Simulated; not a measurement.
# S8Pd2P2Sc2, PBE: a self-consistent calculation at fixed positions

Program: an electronic-structure code (development build), plane waves with its own PAW datasets. The cell is a known structure type with other elements put in, at an estimated volume. It was generated, and needn't be a real material.

## Input

Lengths are in Å, energies in eV and positions fractional. Keys for the starting density, mixing and convergence are left out.

```yaml
crystal:
  lattice:
    - [0.0, 7.374086, 0.0]
    - [7.374086, 0.0, 0.0]
    - [3.687043, 3.687043, -6.171208]
  atoms:
    - { symbol: S, position: [0.29176, 0.491, 0.71724] }
    - { symbol: S, position: [0.491, 0.991, 0.71724] }
    - { symbol: S, position: [0.991, 0.79176, 0.71724] }
    - { symbol: S, position: [0.79176, 0.29176, 0.71724] }
    - { symbol: S, position: [0.20824, 0.70824, 0.28276] }
    - { symbol: S, position: [0.009, 0.20824, 0.28276] }
    - { symbol: S, position: [0.509, 0.009, 0.28276] }
    - { symbol: S, position: [0.70824, 0.509, 0.28276] }
    - { symbol: Pd, position: [0.0, 0.5, 0.0] }
    - { symbol: Pd, position: [0.5, 0.0, 0.0] }
    - { symbol: P, position: [0.25, 0.75, 0.5] }
    - { symbol: P, position: [0.75, 0.25, 0.5] }
    - { symbol: Sc, position: [0.25, 0.25, 0.5] }
    - { symbol: Sc, position: [0.75, 0.75, 0.5] }
kpoints:
  mp_grid: { grid: [3, 3, 3], shift: [0.0, 0.0, 0.0] }
magnetization:
  spin_polarized: false
scf:
  occupations: { method: gaussian, width: 0.1878 }
  lower_state_search: "off"
hamiltonian:
  pseudopotentials: { kind: paw }
  xc: pbe
basis:
  ecutwfc: 420
```

## Result

- Free energy: -26950.9404 eV per cell, -1925.0672 eV per atom (its zero depends on the PAW datasets)
- Energy extrapolated to zero smearing: -26950.8352 eV per cell
- Valence electrons: 116
- k-points at the start of the run: 6
- Spin: not polarised

Electrons near each atom are the smooth valence density's integral over a sphere (radii in Å: S 1.32, Pd 1.40, P 1.39, Sc 1.40). The spheres may overlap, only waves up to 11 Å⁻¹ are summed, and the values aren't ionic charges.

| Atom | Electrons |
|---|---|
| S 1 | 5.49 |
| S 2 | 5.49 |
| S 3 | 5.49 |
| S 4 | 5.49 |
| S 5 | 5.49 |
| S 6 | 5.49 |
| S 7 | 5.49 |
| S 8 | 5.49 |
| Pd 9 | 17.54 |
| Pd 10 | 17.54 |
| P 11 | 5.55 |
| P 12 | 5.55 |
| Sc 13 | 9.19 |
| Sc 14 | 9.19 |

Long-wave Fourier components of the smooth valence density, as its integral over the cell times exp(-iG·r), in electrons:

| h k l | d, Å | Re | Im |
|---|---|---|---|
| 0 0 1 | 6.171 | -1.93 | 0.00 |
| 1 1 1 | 5.214 | -32.9 | 0.00 |
| 1 -1 0 | 5.214 | -32.9 | 0.00 |
| 1 1 0 | 3.983 | -35.7 | 0.00 |
| 1 1 2 | 3.983 | -35.7 | 0.00 |
| 1 -1 1 | 3.983 | -35.7 | 0.00 |
| 1 -1 -1 | 3.983 | -35.7 | 0.00 |
| 0 2 1 | 3.687 | 37.2 | 0.00 |
| 2 0 1 | 3.687 | 37.2 | 0.00 |
| 1 2 1 | 3.186 | 11.0 | 0.00 |
| 1 2 2 | 3.186 | 11.0 | 0.00 |
| 1 -2 0 | 3.186 | -11.0 | 0.00 |
| 1 -2 -1 | 3.186 | -11.0 | 0.00 |
| 2 1 1 | 3.186 | -11.0 | 0.00 |

This state isn't known to be the ground state.
